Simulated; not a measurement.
# Na4Zn2Ga2O8, r2SCAN: a self-consistent calculation at fixed positions

Program: an electronic-structure code (development build), plane waves with its own PAW datasets. The cell is a known structure type with other elements put in, then strained and with its atoms displaced. It was generated, and needn't be a real material.

## Input

Lengths are in Å, energies in eV and positions fractional. Keys for the starting density, mixing and convergence are left out.

```yaml
crystal:
  lattice:
    - [7.221012, -0.058346, -0.007831]
    - [-0.045214, 5.561263, -0.019718]
    - [-0.015257, -0.018917, 5.376447]
  atoms:
    - { symbol: Na, position: [0.746657, 0.696373, 0.003136] }
    - { symbol: Na, position: [0.247032, 0.302478, 0.495986] }
    - { symbol: Na, position: [0.497378, 0.175561, 0.995451] }
    - { symbol: Na, position: [0.012092, 0.829466, 0.505963] }
    - { symbol: Zn, position: [0.008792, 0.175286, 0.001989] }
    - { symbol: Zn, position: [0.495688, 0.812687, 0.495111] }
    - { symbol: Ga, position: [0.237404, 0.675727, 0.993682] }
    - { symbol: Ga, position: [0.737757, 0.310829, 0.503976] }
    - { symbol: O, position: [0.728058, 0.601684, 0.435277] }
    - { symbol: O, position: [0.220974, 0.406762, 0.94777] }
    - { symbol: O, position: [0.562848, 0.155539, 0.428497] }
    - { symbol: O, position: [0.059909, 0.850991, 0.952896] }
    - { symbol: O, position: [0.938944, 0.215441, 0.365125] }
    - { symbol: O, position: [0.43455, 0.775348, 0.86064] }
    - { symbol: O, position: [0.293743, 0.686919, 0.294202] }
    - { symbol: O, position: [0.791134, 0.309439, 0.790978] }
kpoints:
  mp_grid: { grid: [3, 3, 4], shift: [0.5, 0.5, 0.0] }
magnetization:
  spin_polarized: false
scf:
  occupations: { method: fermi_dirac }
  lower_state_search: "off"
hamiltonian:
  pseudopotentials: { kind: paw }
  xc: r2scan
basis:
  ecutwfc: 500
```

## Result

- Free energy: -24732.9436 eV per cell, -1545.8090 eV per atom (its zero depends on the PAW datasets)
- Energy extrapolated to zero smearing: -24732.7448 eV per cell
- Valence electrons: 134
- k-points at the start of the run: 19
- Spin: not polarised

Electrons near each atom are the smooth valence density's integral over a sphere (radii in Å: Na 1.40, Zn 1.40, Ga 1.40, O 0.95). The spheres may overlap, only waves up to 11 Å⁻¹ are summed, and the values aren't ionic charges.

| Atom | Electrons |
|---|---|
| Na 1 | 8.30 |
| Na 2 | 8.30 |
| Na 3 | 8.31 |
| Na 4 | 8.31 |
| Zn 5 | 11.71 |
| Zn 6 | 11.61 |
| Ga 7 | 16.33 |
| Ga 8 | 16.11 |
| O 9 | 5.77 |
| O 10 | 5.95 |
| O 11 | 5.90 |
| O 12 | 5.86 |
| O 13 | 5.73 |
| O 14 | 5.77 |
| O 15 | 5.80 |
| O 16 | 5.83 |

Long-wave Fourier components of the smooth valence density, as its integral over the cell times exp(-iG·r), in electrons:

| h k l | d, Å | Re | Im |
|---|---|---|---|
| 1 0 0 | 7.220 | 0.24 | -1.63 |
| 0 1 0 | 5.561 | -3.26 | -0.06 |
| 0 0 1 | 5.376 | 0.25 | -0.68 |
| 1 -1 0 | 4.441 | -14.9 | 8.89 |
| 1 1 0 | 4.371 | 17.0 | -8.04 |
| 1 0 -1 | 4.321 | 12.4 | -19.0 |
| 1 0 1 | 4.304 | 9.53 | -19.6 |
| 0 1 -1 | 3.879 | -1.02 | 8.89 |
| 0 1 1 | 3.852 | 0.07 | 8.20 |
| 2 0 0 | 3.610 | -5.03 | -2.80 |
| 1 -1 1 | 3.429 | 6.27 | 4.87 |
| 1 -1 -1 | 3.418 | 2.13 | 8.56 |
| 1 1 -1 | 3.405 | -0.40 | 7.40 |
| 1 1 1 | 3.378 | 2.92 | 8.18 |

This state isn't known to be the ground state.
